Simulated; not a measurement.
# Mo2C3Gd2, r2SCAN +U: a self-consistent calculation at fixed positions

Program: an electronic-structure code (development build), plane waves with its own PAW datasets. The cell is a known structure type with other elements put in, at an estimated volume. It was generated, and needn't be a real material.

## Input

Lengths are in Å, energies in eV and positions fractional. Keys for the starting density, mixing and convergence are left out.

```yaml
crystal:
  lattice:
    - [0.0, 3.43406417, 0.0]
    - [5.99829878, -1.71703158, 0.0]
    - [2.12334266, 0.0, -5.451701]
  atoms:
    - { symbol: Mo, position: [0.1516, 0.3032, 0.6722] }
    - { symbol: Mo, position: [0.8484, 0.6968, 0.3278] }
    - { symbol: C, position: [0.0, 0.0, 0.0] }
    - { symbol: Gd, position: [0.3896, 0.7792, 0.8278] }
    - { symbol: Gd, position: [0.6104, 0.2208, 0.1722] }
    - { symbol: C, position: [0.7511, 0.5022, 0.7382] }
    - { symbol: C, position: [0.2489, 0.4978, 0.2618] }
kpoints:
  mp_grid: { grid: [6, 3, 4], shift: [0.5, 0.5, 0.5] }
magnetization:
  spin_polarized: true
scf:
  occupations: { method: fermi_dirac, width: 0.0213 }
hamiltonian:
  pseudopotentials: { kind: paw }
  xc: r2scan
  hubbard:
    projectors: all-electron-ortho-atomic
    sites:
      - { species: Gd, l: f, u_eff: 2.83 }
      - { species: Mo, l: d, u_eff: 0.64 }
basis:
  ecutwfc: 500
```

## Result

- Free energy: -29382.9684 eV per cell, -4197.5669 eV per atom (its zero depends on the PAW datasets)
- Energy extrapolated to zero smearing: -29382.9671 eV per cell
- Valence electrons: 76
- k-points at the start of the run: 36 (the crystal's symmetry wasn't imposed)
- Spin: collinear
- Total spin moment of the cell: about 14.1 μB

Electrons near each atom are the smooth valence density's integral over a sphere (radii in Å: Mo 1.40, C 1.06, Gd 1.40). The spheres may overlap, only waves up to 11 Å⁻¹ are summed, and the values aren't ionic charges. The spin moments are the program's own, from other spheres that don't overlap.

| Atom | Electrons | Spin moment, μB |
|---|---|---|
| Mo 1 | 12.71 | -0.13 |
| Mo 2 | 12.71 | -0.13 |
| C 3 | 3.81 | -0.04 |
| Gd 4 | 15.78 | 6.98 |
| Gd 5 | 15.78 | 6.98 |
| C 6 | 3.78 | -0.03 |
| C 7 | 3.78 | -0.03 |

Long-wave Fourier components of the smooth valence density, as its integral over the cell times exp(-iG·r), in electrons:

| h k l | d, Å | Re | Im |
|---|---|---|---|
| 0 1 0 | 5.589 | -5.61 | 0.00 |
| 0 0 1 | 5.452 | 6.16 | 0.00 |
| 0 1 1 | 4.889 | 3.14 | 0.00 |
| 0 1 -1 | 3.343 | 13.2 | 0.00 |
| 1 0 0 | 3.283 | -4.79 | 0.00 |
| 1 -1 0 | 3.283 | -4.79 | 0.00 |
| 0 2 1 | 2.961 | -16.0 | 0.00 |
| 1 0 1 | 2.955 | 8.54 | 0.00 |
| 1 -1 -1 | 2.955 | 8.54 | 0.00 |
| 0 1 2 | 2.899 | -20.4 | 0.00 |
| 0 2 0 | 2.795 | -22.6 | 0.00 |
| 0 0 2 | 2.726 | -20.4 | 0.00 |
| 1 0 -1 | 2.688 | -24.6 | 0.00 |
| 1 -1 1 | 2.688 | -24.6 | 0.00 |

This state isn't known to be the ground state.
